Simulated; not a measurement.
# O4YBi2Re, LDA with spin-orbit coupling: a self-consistent calculation at fixed positions

Program: an electronic-structure code (development build), plane waves with its own PAW datasets. The cell is a known structure type with other elements put in, at an estimated volume. It was generated, and needn't be a real material.

## Input

Lengths are in Å, energies in eV and positions fractional. Keys for the starting density, mixing and convergence are left out.

```yaml
crystal:
  lattice:
    - [3.678617, 0.0, 0.0]
    - [0.0, 3.678617, 0.0]
    - [0.0, 0.0, 8.998671]
  atoms:
    - { symbol: O, position: [0.5, 0.0, 0.855] }
    - { symbol: O, position: [0.0, 0.5, 0.855] }
    - { symbol: O, position: [0.5, 0.0, 0.145] }
    - { symbol: O, position: [0.0, 0.5, 0.145] }
    - { symbol: "Y", position: [0.0, 0.0, 0.0] }
    - { symbol: Bi, position: [0.5, 0.5, 0.7403] }
    - { symbol: Bi, position: [0.5, 0.5, 0.2597] }
    - { symbol: Re, position: [0.0, 0.0, 0.5], spin: 2, spin_axis: [-0.334, -0.92661, 0.17274] }
kpoints:
  mp_grid: { grid: [5, 5, 2], shift: [0.5, 0.5, 0.0] }
magnetization:
  noncollinear: true
  spin_orbit: true
scf:
  occupations: { method: fermi_dirac, width: 0.0106 }
hamiltonian:
  pseudopotentials: { kind: paw_fr }
  xc: lda
basis:
  ecutwfc: 420
```

## Result

- Free energy: -40848.2516 eV per cell, -5106.0315 eV per atom (its zero depends on the PAW datasets)
- Energy extrapolated to zero smearing: -40848.2508 eV per cell
- Valence electrons: 80
- k-points at the start of the run: 26
- Spin: spinor wavefunctions
- Total spin moment of the cell: about (-1.5, -1.4, 2.0) μB

Electrons near each atom are the smooth valence density's integral over a sphere (radii in Å: O 0.95, Y 1.40, Bi 1.40, Re 1.40). The spheres may overlap, only waves up to 11 Å⁻¹ are summed, and the values aren't ionic charges. The spin moments are the program's own, under a smooth weight round each atom that overlaps its neighbours', so an atom can show some of a neighbour's spin and they needn't add up to the total.

| Atom | Electrons | Spin moment (x, y, z), μB |
|---|---|---|
| O 1 | 5.80 | -0.02, -0.02, 0.03 |
| O 2 | 5.80 | -0.02, -0.02, 0.03 |
| O 3 | 5.80 | -0.02, -0.02, 0.03 |
| O 4 | 5.80 | -0.02, -0.02, 0.03 |
| Y 5 | 9.34 | 0.00, 0.00, 0.01 |
| Bi 6 | 13.12 | -0.02, -0.02, 0.03 |
| Bi 7 | 13.12 | -0.02, -0.02, 0.03 |
| Re 8 | 13.13 | -0.84, -0.82, 1.18 |

Long-wave Fourier components of the smooth valence density, as its integral over the cell times exp(-iG·r), in electrons:

| h k l | d, Å | Re | Im |
|---|---|---|---|
| 0 0 1 | 8.999 | 8.59 | 0.00 |
| 0 0 2 | 4.499 | -7.94 | 0.00 |
| 0 1 0 | 3.679 | -2.47 | 0.00 |
| 1 0 0 | 3.679 | -2.47 | 0.00 |
| 0 1 1 | 3.405 | -1.91 | 0.00 |
| 0 1 -1 | 3.405 | -1.93 | 0.00 |
| 1 0 1 | 3.405 | -1.91 | 0.00 |
| 1 0 -1 | 3.405 | -1.93 | 0.00 |
| 0 0 3 | 3.000 | -16.4 | 0.00 |
| 0 1 2 | 2.848 | 27.5 | 0.00 |
| 0 1 -2 | 2.848 | 27.5 | 0.00 |
| 1 0 2 | 2.848 | 27.5 | 0.00 |
| 1 0 -2 | 2.848 | 27.5 | 0.00 |
| 1 1 0 | 2.601 | 8.39 | 0.00 |

This state isn't known to be the ground state.
